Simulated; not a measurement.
# Pb2Pd4, r2SCAN: a self-consistent calculation at fixed positions

Program: an electronic-structure code (development build), plane waves with its own PAW datasets. The cell is a known structure type with other elements put in, then strained and with its atoms displaced. It was generated, and needn't be a real material.

## Input

Lengths are in Å, energies in eV and positions fractional. Keys for the starting density, mixing and convergence are left out.

```yaml
crystal:
  lattice:
    - [0.002625, 3.726082, 3.739904]
    - [3.734001, -0.000117, 3.742646]
    - [3.733168, 3.727991, 0.000716]
  atoms:
    - { symbol: Pb, position: [0.978181, 0.001936, 0.015177] }
    - { symbol: Pb, position: [0.258075, 0.268469, 0.233828] }
    - { symbol: Pd, position: [0.635021, 0.602658, 0.634639] }
    - { symbol: Pd, position: [0.165809, 0.591502, 0.618997] }
    - { symbol: Pd, position: [0.626907, 0.644617, 0.111169] }
    - { symbol: Pd, position: [0.637225, 0.135851, 0.629856] }
kpoints:
  mp_grid: { grid: [4, 4, 4], shift: [0.5, 0.5, 0.0] }
magnetization:
  spin_polarized: false
scf:
  occupations: { method: fermi_dirac }
  lower_state_search: "off"
hamiltonian:
  pseudopotentials: { kind: paw }
  xc: r2scan
basis:
  ecutwfc: 500
```

## Result

- Free energy: -51784.6721 eV per cell, -8630.7787 eV per atom (its zero depends on the PAW datasets)
- Energy extrapolated to zero smearing: -51784.6220 eV per cell
- Valence electrons: 100
- k-points at the start of the run: 32
- Spin: not polarised

Electrons near each atom are the smooth valence density's integral over a sphere (radii in Å: Pb 1.40, Pd 1.40). The spheres may overlap, only waves up to 11 Å⁻¹ are summed, and the values aren't ionic charges.

| Atom | Electrons |
|---|---|
| Pb 1 | 12.04 |
| Pb 2 | 12.06 |
| Pd 3 | 17.55 |
| Pd 4 | 17.55 |
| Pd 5 | 17.51 |
| Pd 6 | 17.57 |

Long-wave Fourier components of the smooth valence density, as the integral over the cell of the density times exp(-iG·r), in electrons:

| h k l | d, Å | Re | Im |
|---|---|---|---|
| 0 1 0 | 4.312 | -14.2 | 7.02 |
| 1 1 1 | 4.312 | -12.2 | -7.48 |
| 0 0 1 | 4.311 | -8.06 | 11.0 |
| 1 0 0 | 4.308 | -12.4 | 11.1 |
| 1 1 0 | 3.741 | 1.85 | 2.63 |
| 0 1 1 | 3.732 | 6.17 | -0.46 |
| 1 0 1 | 3.727 | -1.19 | -0.26 |
| 1 2 1 | 2.643 | 12.9 | 0.15 |
| 0 1 -1 | 2.641 | 12.6 | 5.62 |
| 1 0 -1 | 2.641 | 13.1 | 4.07 |
| 2 1 1 | 2.640 | 12.8 | 0.29 |
| 1 1 2 | 2.638 | 12.6 | -1.97 |
| 1 -1 0 | 2.637 | 13.6 | 5.22 |
| 1 2 0 | 2.255 | 21.2 | 15.0 |

This state isn't known to be the ground state.
